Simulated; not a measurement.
# Cd2Ni6O8, r2SCAN: a self-consistent calculation at fixed positions

Program: an electronic-structure code (development build), plane waves with its own PAW datasets. The cell is a known structure type with other elements put in, then strained and with its atoms displaced. It was generated, and needn't be a real material.

## Input

Lengths are in Å, energies in eV and positions fractional. Keys for the starting density, mixing and convergence are left out.

```yaml
crystal:
  lattice:
    - [5.370728, 0.019849, 0.064284]
    - [0.019849, 5.630408, -0.132527]
    - [0.064284, -0.132527, 5.730931]
  atoms:
    - { symbol: Cd, position: [0.986689, 0.962021, 0.022203] }
    - { symbol: Cd, position: [0.497185, 0.511964, 0.487988] }
    - { symbol: Ni, position: [0.252704, 0.958468, 0.517146] }
    - { symbol: Ni, position: [0.554347, 0.74537, 0.972211] }
    - { symbol: Ni, position: [0.759283, 0.002587, 0.512336] }
    - { symbol: Ni, position: [0.510687, 0.228599, 0.018217] }
    - { symbol: Ni, position: [0.928502, 0.485726, 0.738248] }
    - { symbol: Ni, position: [0.009911, 0.507028, 0.279691] }
    - { symbol: O, position: [0.274446, 0.285004, 0.276693] }
    - { symbol: O, position: [0.223359, 0.79581, 0.745479] }
    - { symbol: O, position: [0.798687, 0.748208, 0.258762] }
    - { symbol: O, position: [0.748349, 0.180918, 0.726093] }
    - { symbol: O, position: [0.737964, 0.762873, 0.73278] }
    - { symbol: O, position: [0.750078, 0.247139, 0.213416] }
    - { symbol: O, position: [0.259829, 0.247426, 0.752858] }
    - { symbol: O, position: [0.222437, 0.754626, 0.203276] }
kpoints:
  mp_grid: { grid: [4, 3, 3], shift: [0.0, 0.5, 0.0] }
magnetization:
  spin_polarized: false
scf:
  occupations: { method: fermi_dirac }
  lower_state_search: "off"
hamiltonian:
  pseudopotentials: { kind: paw }
  xc: r2scan
basis:
  ecutwfc: 500
```

## Result

- Free energy: -56145.0009 eV per cell, -3509.0626 eV per atom (its zero depends on the PAW datasets)
- Energy extrapolated to zero smearing: -56144.8593 eV per cell
- Valence electrons: 196
- k-points at the start of the run: 19
- Spin: not polarised

Electrons near each atom are the smooth valence density's integral over a sphere (radii in Å: Cd 1.40, Ni 1.38, O 0.95). The spheres may overlap, only waves up to 11 Å⁻¹ are summed, and the values aren't ionic charges.

| Atom | Electrons |
|---|---|
| Cd 1 | 19.05 |
| Cd 2 | 18.68 |
| Ni 3 | 18.29 |
| Ni 4 | 18.11 |
| Ni 5 | 18.99 |
| Ni 6 | 18.20 |
| Ni 7 | 17.71 |
| Ni 8 | 18.48 |
| O 9 | 5.66 |
| O 10 | 5.75 |
| O 11 | 5.77 |
| O 12 | 5.90 |
| O 13 | 5.85 |
| O 14 | 5.72 |
| O 15 | 5.55 |
| O 16 | 5.68 |

Long-wave Fourier components of the smooth valence density, as its integral over the cell times exp(-iG·r), in electrons:

| h k l | d, Å | Re | Im |
|---|---|---|---|
| 0 0 1 | 5.725 | -4.40 | 0.85 |
| 0 1 0 | 5.626 | 4.21 | 9.14 |
| 1 0 0 | 5.370 | 1.83 | 13.5 |
| 0 1 -1 | 4.110 | 8.92 | -6.68 |
| 1 0 1 | 3.963 | -9.46 | 1.83 |
| 0 1 1 | 3.922 | 4.16 | 5.85 |
| 1 1 0 | 3.900 | 1.50 | 4.95 |
| 1 0 -1 | 3.872 | 5.31 | 10.6 |
| 1 -1 0 | 3.869 | 1.44 | -7.98 |
| 1 -1 1 | 3.281 | 5.16 | -5.75 |
| 1 1 -1 | 3.247 | -19.4 | 7.54 |
| 1 1 1 | 3.200 | 11.7 | 3.22 |
| 1 -1 -1 | 3.135 | 6.37 | -4.14 |
| 0 0 2 | 2.862 | 18.7 | -6.89 |

This state isn't known to be the ground state.
